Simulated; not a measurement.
# Au8K4, PBE: a self-consistent calculation at fixed positions

Program: an electronic-structure code (development build), plane waves with its own PAW datasets. The cell is strained, with displaced atoms. It was generated, and needn't be a real material.

## Input

Lengths are in Å, energies in eV and positions fractional. Keys for the starting density, mixing and convergence are left out.

```yaml
crystal:
  lattice:
    - [2.759279, 4.518016, 0.13058]
    - [-2.949413, 4.62779, 0.077198]
    - [0.092951, 0.20888, 9.74224]
  atoms:
    - { symbol: Au, position: [0.156129, 0.14531, 0.234235] }
    - { symbol: Au, position: [0.799932, 0.39243, 0.755172] }
    - { symbol: Au, position: [0.666878, 0.152999, 0.246218] }
    - { symbol: Au, position: [0.825585, 0.831822, 0.731154] }
    - { symbol: Au, position: [0.157505, 0.672277, 0.245718] }
    - { symbol: Au, position: [0.346848, 0.855941, 0.75301] }
    - { symbol: Au, position: [0.982457, 0.004391, 0.988631] }
    - { symbol: Au, position: [0.015924, 0.027502, 0.519722] }
    - { symbol: K, position: [0.288993, 0.34374, 0.940569] }
    - { symbol: K, position: [0.643371, 0.685556, 0.451347] }
    - { symbol: K, position: [0.332495, 0.303051, 0.556076] }
    - { symbol: K, position: [0.694875, 0.660104, 0.071428] }
kpoints:
  mp_grid: { grid: [4, 4, 2], shift: [0.5, 0.0, 0.5] }
magnetization:
  spin_polarized: false
scf:
  occupations: { method: fermi_dirac }
  lower_state_search: "off"
hamiltonian:
  pseudopotentials: { kind: paw }
  xc: pbe
basis:
  ecutwfc: 420
```

## Result

- Free energy: -111346.7015 eV per cell, -9278.8918 eV per atom (its zero depends on the PAW datasets)
- Energy extrapolated to zero smearing: -111346.6308 eV per cell
- Valence electrons: 188
- k-points at the start of the run: 16
- Spin: not polarised

Electrons near each atom are the smooth valence density's integral over a sphere (radii in Å: Au 1.40, K 1.40). The spheres may overlap, only waves up to 11 Å⁻¹ are summed, and the values aren't ionic charges.

| Atom | Electrons |
|---|---|
| Au 1 | 17.98 |
| Au 2 | 17.98 |
| Au 3 | 17.92 |
| Au 4 | 18.09 |
| Au 5 | 17.89 |
| Au 6 | 18.03 |
| Au 7 | 17.86 |
| Au 8 | 17.89 |
| K 9 | 7.95 |
| K 10 | 7.94 |
| K 11 | 7.98 |
| K 12 | 7.96 |

Long-wave Fourier components of the smooth valence density, as its integral over the cell times exp(-iG·r), in electrons:

| h k l | d, Å | Re | Im |
|---|---|---|---|
| 0 0 1 | 9.733 | 1.09 | 3.26 |
| 0 1 0 | 4.929 | 35.1 | 1.51 |
| 0 0 2 | 4.867 | -42.2 | -9.57 |
| 1 0 0 | 4.752 | 31.7 | 2.75 |
| 1 1 0 | 4.567 | 24.1 | -7.42 |
| 0 1 1 | 4.409 | -19.5 | -3.26 |
| 0 1 -1 | 4.386 | 15.6 | 2.03 |
| 1 0 1 | 4.340 | -15.0 | -2.16 |
| 1 1 1 | 4.207 | 22.1 | -1.81 |
| 1 0 -1 | 4.205 | 21.7 | 3.33 |
| 1 1 -1 | 4.065 | -19.8 | 7.65 |
| 0 1 2 | 3.475 | 5.74 | -11.3 |
| 1 0 2 | 3.470 | 10.1 | -7.33 |
| 0 1 -2 | 3.452 | 3.94 | -2.08 |

This state isn't known to be the ground state.
